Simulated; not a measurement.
# SrAs2Bi4, r2SCAN with spin-orbit coupling: a self-consistent calculation at fixed positions

Program: an electronic-structure code (development build), plane waves with its own PAW datasets. The cell is a known structure type with other elements put in, at an estimated volume. It was generated, and needn't be a real material.

## Input

Lengths are in Å, energies in eV and positions fractional. Keys for the starting density, mixing and convergence are left out.

```yaml
crystal:
  lattice:
    - [2.467818, 4.27438, 0.0]
    - [-2.467818, 4.27438, 0.0]
    - [0.0, -2.849587, 9.179988]
  atoms:
    - { symbol: Sr, position: [0.0, 0.0, 0.0] }
    - { symbol: As, position: [0.2474, 0.2474, 0.7422] }
    - { symbol: As, position: [0.7526, 0.7526, 0.2578] }
    - { symbol: Bi, position: [0.1434, 0.1434, 0.4302] }
    - { symbol: Bi, position: [0.8566, 0.8566, 0.5698] }
    - { symbol: Bi, position: [0.4385, 0.4385, 0.3155] }
    - { symbol: Bi, position: [0.5615, 0.5615, 0.6845] }
kpoints:
  mp_grid: { grid: [4, 4, 2], shift: [0.0, 0.0, 0.5] }
magnetization:
  noncollinear: true
  spin_orbit: true
scf:
  occupations: { method: methfessel_paxton, width: 0.1172 }
hamiltonian:
  pseudopotentials: { kind: paw_fr }
  xc: r2scan
basis:
  ecutwfc: 500
```

## Result

- Free energy: -62781.0932 eV per cell, -8968.7276 eV per atom (its zero depends on the PAW datasets)
- Energy extrapolated to zero smearing: -62781.0933 eV per cell
- Valence electrons: 100
- k-points at the start of the run: 10
- Spin: spinor wavefunctions, with every site's spin moment under 0.01 μB

Electrons near each atom are the smooth valence density's integral over a sphere (radii in Å: Sr 1.40, As 1.40, Bi 1.40). The spheres may overlap, only waves up to 11 Å⁻¹ are summed, and the values aren't ionic charges.

| Atom | Electrons |
|---|---|
| Sr 1 | 7.90 |
| As 2 | 14.04 |
| As 3 | 14.04 |
| Bi 4 | 13.03 |
| Bi 5 | 13.03 |
| Bi 6 | 12.98 |
| Bi 7 | 12.98 |

Long-wave Fourier components of the smooth valence density, as its integral over the cell times exp(-iG·r), in electrons:

| h k l | d, Å | Re | Im |
|---|---|---|---|
| 0 0 1 | 9.180 | -28.6 | 0.00 |
| 0 0 2 | 4.590 | -19.1 | 0.00 |
| 0 1 0 | 4.224 | 0.15 | 0.00 |
| 1 0 0 | 4.224 | 0.15 | 0.00 |
| 1 1 -1 | 4.224 | 0.15 | 0.00 |
| 1 1 0 | 4.082 | -7.68 | 0.00 |
| 0 1 -1 | 4.082 | -7.68 | 0.00 |
| 1 0 -1 | 4.082 | -7.68 | 0.00 |
| 1 1 -2 | 3.631 | 11.6 | 0.00 |
| 0 1 1 | 3.631 | 11.6 | 0.00 |
| 1 0 1 | 3.631 | 11.6 | 0.00 |
| 1 1 1 | 3.377 | 9.48 | 0.00 |
| 0 1 -2 | 3.377 | 9.47 | 0.00 |
| 1 0 -2 | 3.377 | 9.47 | 0.00 |

This state isn't known to be the ground state.
